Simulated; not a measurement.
# O8W2FeLi2, PBE +U: a self-consistent calculation at fixed positions

Program: an electronic-structure code (development build), plane waves with its own PAW datasets. The cell is a known structure type with other elements put in, at an estimated volume. It was generated, and needn't be a real material.

## Input

Lengths are in Å, energies in eV and positions fractional. Keys for the starting density, mixing and convergence are left out.

```yaml
crystal:
  lattice:
    - [4.89491778, 0.0, 0.0]
    - [2.19992926, 4.9504314, 0.0]
    - [0.40580201, 1.91638818, 5.46234319]
  atoms:
    - { symbol: O, position: [0.2779, 0.2686, 0.089] }
    - { symbol: O, position: [0.7221, 0.7314, 0.911] }
    - { symbol: W, position: [0.2732, 0.9619, 0.3385], spin: 1.0 }
    - { symbol: W, position: [0.7268, 0.0381, 0.6615], spin: -1.0 }
    - { symbol: Fe, position: [0.5, 0.5, 0.0], spin: -4.0 }
    - { symbol: O, position: [0.8479, 0.2218, 0.3494] }
    - { symbol: O, position: [0.1521, 0.7782, 0.6506] }
    - { symbol: Li, position: [0.943, 0.573, 0.236] }
    - { symbol: Li, position: [0.057, 0.427, 0.764] }
    - { symbol: O, position: [0.2377, 0.7505, 0.181] }
    - { symbol: O, position: [0.7623, 0.2495, 0.819] }
    - { symbol: O, position: [0.664, 0.7878, 0.4381] }
    - { symbol: O, position: [0.336, 0.2122, 0.5619] }
kpoints:
  mp_grid: { grid: [4, 4, 4], shift: [0.0, 0.0, 0.5] }
magnetization:
  spin_polarized: true
scf:
  occupations: { method: fermi_dirac, width: 0.1 }
hamiltonian:
  pseudopotentials: { kind: paw }
  xc: pbe
  hubbard:
    projectors: all-electron-ortho-atomic
    sites: [{ species: Fe, l: d, u_eff: 3.24 }]
basis:
  ecutwfc: 420
```

## Result

- Free energy: -30204.1201 eV per cell, -2323.3939 eV per atom (its zero depends on the PAW datasets)
- Energy extrapolated to zero smearing: -30204.1201 eV per cell
- Valence electrons: 98
- k-points at the start of the run: 32
- Spin: collinear
- Total spin moment of the cell: about -4.0 μB

Electrons near each atom are the smooth valence density's integral over a sphere (radii in Å: O 0.95, W 1.40, Fe 1.40, Li 1.40). The spheres may overlap, only waves up to 11 Å⁻¹ are summed, and the values aren't ionic charges. The spin moments are the program's own, from other spheres that don't overlap.

| Atom | Electrons | Spin moment, μB |
|---|---|---|
| O 1 | 5.87 | -0.03 |
| O 2 | 5.87 | -0.03 |
| W 3 | 14.02 | -0.03 |
| W 4 | 14.02 | -0.03 |
| Fe 5 | 15.94 | -3.20 |
| O 6 | 5.83 | -0.02 |
| O 7 | 5.83 | -0.02 |
| Li 8 | 3.57 | 0.00 |
| Li 9 | 3.57 | 0.00 |
| O 10 | 5.86 | -0.02 |
| O 11 | 5.86 | -0.02 |
| O 12 | 5.83 | -0.01 |
| O 13 | 5.83 | -0.01 |

Eigenvalues of the Hubbard occupation matrices (spin up; spin down):

- Fe 5 3d: 0.05 0.06 0.08 0.17 0.97; 0.96 0.98 0.99 0.99 1.00

Long-wave Fourier components of the smooth valence density, as its integral over the cell times exp(-iG·r), in electrons:

| h k l | d, Å | Re | Im |
|---|---|---|---|
| 0 0 1 | 5.462 | 0.25 | 0.00 |
| 0 1 0 | 4.671 | 5.25 | 0.00 |
| 1 0 0 | 4.461 | -12.3 | 0.00 |
| 0 1 1 | 4.328 | -22.5 | 0.00 |
| 1 1 0 | 4.187 | 10.3 | 0.00 |
| 1 1 1 | 3.760 | -5.95 | 0.00 |
| 1 0 -1 | 3.588 | 6.67 | 0.00 |
| 1 0 1 | 3.336 | -26.2 | 0.00 |
| 0 1 -1 | 3.082 | -27.2 | 0.00 |
| 1 1 -1 | 3.010 | 23.7 | 0.00 |
| 0 1 2 | 2.795 | -14.4 | 0.00 |
| 0 0 2 | 2.731 | 3.04 | 0.00 |
| 1 -1 0 | 2.720 | 3.52 | 0.00 |
| 1 -1 -1 | 2.706 | 20.8 | 0.00 |

This state isn't known to be the ground state.
